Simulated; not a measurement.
# Te4Au2Ba2, PBEsol: a self-consistent calculation at fixed positions

Program: an electronic-structure code (development build), plane waves with its own PAW datasets. The cell is a known structure type with other elements put in, at an estimated volume. It was generated, and needn't be a real material.

## Input

Lengths are in Å, energies in eV and positions fractional. Keys for the starting density, mixing and convergence are left out.

```yaml
crystal:
  lattice:
    - [4.026802, 0.0, 0.0]
    - [0.0, 12.488446, 0.0]
    - [0.0, 0.0, 4.70687]
  atoms:
    - { symbol: Te, position: [0.5, 0.08158, 0.19745] }
    - { symbol: Te, position: [0.5, 0.41842, 0.19745] }
    - { symbol: Te, position: [0.5, 0.91842, 0.80255] }
    - { symbol: Te, position: [0.5, 0.58158, 0.80255] }
    - { symbol: Au, position: [0.0, 0.0, 0.5] }
    - { symbol: Au, position: [0.0, 0.5, 0.5] }
    - { symbol: Ba, position: [0.0, 0.25, 0.73103] }
    - { symbol: Ba, position: [0.0, 0.75, 0.26897] }
kpoints:
  mp_grid: { grid: [5, 2, 4], shift: [0.5, 0.5, 0.0] }
magnetization:
  spin_polarized: false
scf:
  occupations: { method: methfessel_paxton, width: 0.198 }
  lower_state_search: "off"
hamiltonian:
  pseudopotentials: { kind: paw }
  xc: pbesol
basis:
  ecutwfc: 420
```

## Result

- Free energy: -65348.4681 eV per cell, -8168.5585 eV per atom (its zero depends on the PAW datasets)
- Energy extrapolated to zero smearing: -65348.4664 eV per cell
- Valence electrons: 122
- k-points at the start of the run: 9
- Spin: not polarised

Electrons near each atom are the smooth valence density's integral over a sphere (radii in Å: Te 1.40, Au 1.40, Ba 1.40). The spheres may overlap, only waves up to 11 Å⁻¹ are summed, and the values aren't ionic charges.

| Atom | Electrons |
|---|---|
| Te 1 | 14.23 |
| Te 2 | 14.23 |
| Te 3 | 14.23 |
| Te 4 | 14.23 |
| Au 5 | 18.03 |
| Au 6 | 18.03 |
| Ba 7 | 7.36 |
| Ba 8 | 7.36 |

Long-wave Fourier components of the smooth valence density, as its integral over the cell times exp(-iG·r), in electrons:

| h k l | d, Å | Re | Im |
|---|---|---|---|
| 0 2 0 | 6.244 | 47.6 | 0.00 |
| 0 0 1 | 4.707 | -16.0 | 0.00 |
| 0 1 1 | 4.404 | -11.3 | 0.00 |
| 0 1 -1 | 4.404 | 11.3 | 0.00 |
| 1 0 0 | 4.027 | -7.46 | 0.00 |
| 0 2 1 | 3.759 | -19.0 | 0.00 |
| 0 2 -1 | 3.759 | -19.0 | 0.00 |
| 1 2 0 | 3.384 | -3.80 | 0.00 |
| 1 -2 0 | 3.384 | -3.80 | 0.00 |
| 0 4 0 | 3.122 | 13.3 | 0.00 |
| 0 3 1 | 3.118 | -43.8 | 0.00 |
| 0 3 -1 | 3.118 | 43.8 | 0.00 |
| 1 0 1 | 3.060 | -37.1 | 0.00 |
| 1 0 -1 | 3.060 | -37.1 | 0.00 |

This state isn't known to be the ground state.
